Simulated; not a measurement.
# Te6Cr, PBE: a self-consistent calculation at fixed positions

Program: an electronic-structure code (development build), plane waves with its own PAW datasets. The system is an isolated atom, molecule or cluster in a periodic box.

## Input

Lengths are in Å, energies in eV and positions fractional. Keys for the starting density, mixing and convergence are left out.

```yaml
crystal:
  lattice:
    - [15.270552, 0.0, 0.0]
    - [0.0, 15.376901, 0.0]
    - [0.0, 0.0, 15.595138]
  atoms:
    - { symbol: Te, position: [0.659479639, 0.41124547, 0.524997904] }
    - { symbol: Te, position: [0.560063065, 0.512416423, 0.333433018] }
    - { symbol: Te, position: [0.44501704, 0.338165262, 0.444541645] }
    - { symbol: Te, position: [0.552646629, 0.661834738, 0.5333988] }
    - { symbol: Cr, position: [0.50238377, 0.498540163, 0.502904716], spin: 3 }
    - { symbol: Te, position: [0.340520361, 0.562744369, 0.481306804] }
    - { symbol: Te, position: [0.470208332, 0.487456668, 0.666566982] }
kpoints:
  mp_grid: { grid: [1, 1, 1], shift: [0.0, 0.0, 0.0] }
magnetization:
  spin_polarized: true
scf:
  occupations: { method: gaussian, width: 0.1253 }
hamiltonian:
  pseudopotentials: { kind: paw }
  xc: pbe
basis:
  ecutwfc: 420
```

## Result

- Free energy: -45251.5812 eV per cell, -6464.5116 eV per atom (its zero depends on the PAW datasets)
- Energy extrapolated to zero smearing: -45251.5454 eV per cell
- Valence electrons: 110
- k-points at the start of the run: 1
- Spin: collinear
- Total spin moment of the cell: about 0.1 μB

Electrons near each atom are the smooth valence density's integral over a sphere (radii in Å: Te 1.40, Cr 1.40). The spheres may overlap, only waves up to 11 Å⁻¹ are summed, and the values aren't ionic charges. The spin moments are the program's own, from other spheres that don't overlap.

| Atom | Electrons | Spin moment, μB |
|---|---|---|
| Te 1 | 13.88 | 0.22 |
| Te 2 | 13.87 | 0.20 |
| Te 3 | 13.87 | 0.14 |
| Te 4 | 13.91 | -0.52 |
| Cr 5 | 13.21 | 2.30 |
| Te 6 | 13.91 | -0.56 |
| Te 7 | 13.93 | -0.50 |

Long-wave Fourier components of the smooth valence density, as its integral over the cell times exp(-iG·r), in electrons:

| h k l | d, Å | Re | Im |
|---|---|---|---|
| 0 0 1 | 15.595 | -90.2 | -1.27 |
| 0 1 0 | 15.377 | -88.9 | -2.44 |
| 1 0 0 | 15.271 | -89.8 | 2.88 |
| 0 1 1 | 10.950 | 67.6 | 2.28 |
| 0 1 -1 | 10.950 | 73.9 | 1.31 |
| 1 0 1 | 10.911 | 72.9 | -0.90 |
| 1 0 -1 | 10.911 | 70.8 | -2.19 |
| 1 1 0 | 10.835 | 74.6 | -0.56 |
| 1 -1 0 | 10.835 | 69.6 | -3.26 |
| 1 1 1 | 8.898 | -57.6 | 1.16 |
| 1 1 -1 | 8.898 | -59.5 | -1.60 |
| 1 -1 1 | 8.898 | -58.9 | 0.23 |
| 1 -1 -1 | 8.898 | -46.3 | 2.44 |
| 0 0 2 | 7.798 | 50.9 | 1.89 |

This state isn't known to be the ground state.
